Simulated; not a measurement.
# Ba3Ag2Sb4, PBE with spin-orbit coupling: a self-consistent calculation at fixed positions

Program: an electronic-structure code (development build), plane waves with its own PAW datasets. The cell is a known structure type with other elements put in, at an estimated volume. It was generated, and needn't be a real material.

## Input

Lengths are in Å, energies in eV and positions fractional. Keys for the starting density, mixing and convergence are left out.

```yaml
crystal:
  lattice:
    - [0.0, 4.86269, 0.0]
    - [8.908738, -2.431345, 0.0]
    - [2.902079, 0.0, -7.106371]
  atoms:
    - { symbol: Ba, position: [0.14194, 0.28388, 0.40969] }
    - { symbol: Ba, position: [0.85806, 0.71612, 0.59031] }
    - { symbol: Ba, position: [0.0, 0.0, 0.0] }
    - { symbol: Ag, position: [0.33167, 0.66334, 0.97174] }
    - { symbol: Ag, position: [0.66833, 0.33666, 0.02826] }
    - { symbol: Sb, position: [0.20771, 0.41542, 0.80346] }
    - { symbol: Sb, position: [0.79229, 0.58458, 0.19654] }
    - { symbol: Sb, position: [0.49775, 0.9955, 0.68486] }
    - { symbol: Sb, position: [0.50225, 0.0045, 0.31514] }
kpoints:
  mp_grid: { grid: [4, 3, 3], shift: [0.5, 0.0, 0.5] }
magnetization:
  noncollinear: true
  spin_orbit: true
scf:
  occupations: { method: cold, width: 0.1441 }
hamiltonian:
  pseudopotentials: { kind: paw_fr }
  xc: pbe
basis:
  ecutwfc: 420
```

## Result

- Free energy: -59002.3940 eV per cell, -6555.8216 eV per atom (its zero depends on the PAW datasets)
- Energy extrapolated to zero smearing: -59002.3979 eV per cell
- Valence electrons: 128
- k-points at the start of the run: 18
- Spin: spinor wavefunctions, with every site's spin moment under 0.01 μB

Electrons near each atom are the smooth valence density's integral over a sphere (radii in Å: Ba 1.40, Ag 1.40, Sb 1.40). The spheres may overlap, only waves up to 11 Å⁻¹ are summed, and the values aren't ionic charges.

| Atom | Electrons |
|---|---|
| Ba 1 | 7.36 |
| Ba 2 | 7.36 |
| Ba 3 | 7.39 |
| Ag 4 | 17.98 |
| Ag 5 | 17.98 |
| Sb 6 | 13.11 |
| Sb 7 | 13.11 |
| Sb 8 | 13.16 |
| Sb 9 | 13.16 |

Long-wave Fourier components of the smooth valence density, as its integral over the cell times exp(-iG·r), in electrons:

| h k l | d, Å | Re | Im |
|---|---|---|---|
| 0 1 0 | 8.248 | -9.93 | 0.00 |
| 0 0 1 | 7.106 | 27.3 | 0.00 |
| 0 1 1 | 6.804 | -26.7 | 0.00 |
| 1 0 0 | 4.664 | -19.2 | 0.00 |
| 1 -1 0 | 4.664 | -19.2 | 0.00 |
| 0 1 -1 | 4.593 | -23.6 | 0.00 |
| 0 2 1 | 4.352 | -17.9 | 0.00 |
| 0 2 0 | 4.124 | 14.4 | 0.00 |
| 1 0 1 | 4.106 | 16.5 | 0.00 |
| 1 -1 -1 | 4.106 | 16.5 | 0.00 |
| 0 1 2 | 3.832 | -3.29 | 0.00 |
| 1 0 -1 | 3.721 | -23.8 | 0.00 |
| 1 -1 1 | 3.721 | -23.8 | 0.00 |
| 1 1 0 | 3.643 | -10.2 | 0.00 |

This state isn't known to be the ground state.
